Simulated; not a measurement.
# Hf2Si2, PBE: a self-consistent calculation at fixed positions

Program: an electronic-structure code (development build), plane waves with its own PAW datasets. The cell is a known structure type with other elements put in, then strained and with its atoms displaced. It was generated, and needn't be a real material.

## Input

Lengths are in Å, energies in eV and positions fractional. Keys for the starting density, mixing and convergence are left out.

```yaml
crystal:
  lattice:
    - [3.772668, 0.100694, 0.013506]
    - [1.753685, -5.081789, -0.029522]
    - [-0.013449, -0.02742, -3.873934]
  atoms:
    - { symbol: Hf, position: [0.610736, 0.689627, 0.696309] }
    - { symbol: Hf, position: [0.371395, 0.325458, 0.257376] }
    - { symbol: Si, position: [0.915092, 0.197988, 0.711334] }
    - { symbol: Si, position: [0.072625, 0.896818, 0.256134] }
kpoints:
  mp_grid: { grid: [5, 4, 5], shift: [0.0, 0.0, 0.5] }
magnetization:
  spin_polarized: false
scf:
  occupations: { method: fermi_dirac }
  lower_state_search: "off"
hamiltonian:
  pseudopotentials: { kind: paw }
  xc: pbe
basis:
  ecutwfc: 420
```

## Result

- Free energy: -32716.3200 eV per cell, -8179.0800 eV per atom (its zero depends on the PAW datasets)
- Energy extrapolated to zero smearing: -32716.2938 eV per cell
- Valence electrons: 60
- k-points at the start of the run: 51
- Spin: not polarised

Electrons near each atom are the smooth valence density's integral over a sphere (radii in Å: Hf 1.40, Si 1.40). The spheres may overlap, only waves up to 11 Å⁻¹ are summed, and the values aren't ionic charges.

| Atom | Electrons |
|---|---|
| Hf 1 | 24.00 |
| Hf 2 | 24.04 |
| Si 3 | 3.68 |
| Si 4 | 3.56 |

Long-wave Fourier components of the smooth valence density, as its integral over the cell times exp(-iG·r), in electrons:

| h k l | d, Å | Re | Im |
|---|---|---|---|
| 0 1 0 | 5.126 | -15.5 | -0.04 |
| 0 0 1 | 3.874 | -8.19 | -1.18 |
| 1 0 0 | 3.599 | -25.3 | -1.47 |
| 1 1 0 | 3.479 | -9.38 | -0.84 |
| 0 1 1 | 3.111 | -27.1 | -3.22 |
| 0 1 -1 | 3.070 | 31.7 | -5.71 |
| 1 0 -1 | 2.651 | 26.1 | -2.33 |
| 1 0 1 | 2.622 | -17.1 | -3.43 |
| 1 -1 0 | 2.600 | 28.8 | 2.98 |
| 1 1 -1 | 2.590 | -27.5 | 3.95 |
| 1 1 1 | 2.587 | 30.8 | 4.68 |
| 0 2 0 | 2.563 | -20.5 | 2.19 |
| 1 2 0 | 2.468 | 29.8 | -1.20 |
| 1 -1 -1 | 2.174 | 5.62 | -0.11 |

This state isn't known to be the ground state.
